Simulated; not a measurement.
# Lu2P2O8, PBE: a self-consistent calculation at fixed positions

Program: an electronic-structure code (development build), plane waves with its own PAW datasets. The cell matches entry 9013508 of the Crystallography Open Database, at 1.045 times its volume per atom.

## Input

Lengths are in Å, energies in eV and positions fractional. Keys for the starting density, mixing and convergence are left out.

```yaml
crystal:
  lattice:
    - [-3.446333, 3.446333, 3.023673]
    - [3.446333, -3.446333, 3.023673]
    - [3.446333, 3.446333, -3.023673]
  atoms:
    - { symbol: Lu, position: [0.875, 0.125, 0.75] }
    - { symbol: Lu, position: [0.125, 0.875, 0.25] }
    - { symbol: P, position: [0.625, 0.375, 0.25] }
    - { symbol: P, position: [0.375, 0.625, 0.75] }
    - { symbol: O, position: [0.6435, 0.216, 0.4275] }
    - { symbol: O, position: [0.216, 0.2885, 0.5725] }
    - { symbol: O, position: [0.2885, 0.216, 0.0725] }
    - { symbol: O, position: [0.216, 0.6435, 0.9275] }
    - { symbol: O, position: [0.3565, 0.784, 0.5725] }
    - { symbol: O, position: [0.784, 0.3565, 0.0725] }
    - { symbol: O, position: [0.7115, 0.784, 0.9275] }
    - { symbol: O, position: [0.784, 0.7115, 0.4275] }
kpoints:
  mp_grid: { grid: [4, 4, 4], shift: [0.0, 0.0, 0.0] }
magnetization:
  spin_polarized: false
scf:
  occupations: { method: fermi_dirac }
  lower_state_search: "off"
hamiltonian:
  pseudopotentials: { kind: paw }
  xc: pbe
total_charge: 2
basis:
  ecutwfc: 420
```

## Result

- Free energy: -35546.7582 eV per cell, -2962.2299 eV per atom (its zero depends on the PAW datasets)
- Energy extrapolated to zero smearing: -35546.5891 eV per cell
- Valence electrons: 106
- k-points at the start of the run: 13
- Spin: not polarised

Electrons near each atom are the smooth valence density's integral over a sphere (radii in Å: Lu 1.40, P 1.39, O 0.95). The spheres may overlap, only waves up to 11 Å⁻¹ are summed, and the values aren't ionic charges.

| Atom | Electrons |
|---|---|
| Lu 1 | 22.74 |
| Lu 2 | 22.74 |
| P 3 | 9.30 |
| P 4 | 9.30 |
| O 5 | 5.80 |
| O 6 | 5.80 |
| O 7 | 5.80 |
| O 8 | 5.80 |
| O 9 | 5.80 |
| O 10 | 5.80 |
| O 11 | 5.80 |
| O 12 | 5.80 |

Long-wave Fourier components of the smooth valence density, as its integral over the cell times exp(-iG·r), in electrons:

| h k l | d, Å | Re | Im |
|---|---|---|---|
| 0 1 0 | 4.546 | 20.3 | 0.00 |
| 0 1 -1 | 4.546 | -20.3 | 0.00 |
| 1 0 0 | 4.546 | 20.3 | 0.00 |
| 1 0 -1 | 4.546 | 20.3 | 0.00 |
| 1 -1 1 | 3.446 | -48.1 | 0.00 |
| 1 -1 -1 | 3.446 | 48.1 | 0.00 |
| 1 0 1 | 2.746 | -11.9 | 0.00 |
| 0 1 1 | 2.746 | 11.9 | 0.00 |
| 0 1 -2 | 2.746 | -11.9 | 0.00 |
| 1 0 -2 | 2.746 | -11.9 | 0.00 |
| 2 -1 0 | 2.746 | -11.9 | 0.00 |
| 1 -2 0 | 2.746 | -11.9 | 0.00 |
| 1 -2 1 | 2.746 | -11.9 | 0.00 |
| 2 -1 -1 | 2.746 | 11.9 | 0.00 |

This state isn't known to be the ground state.
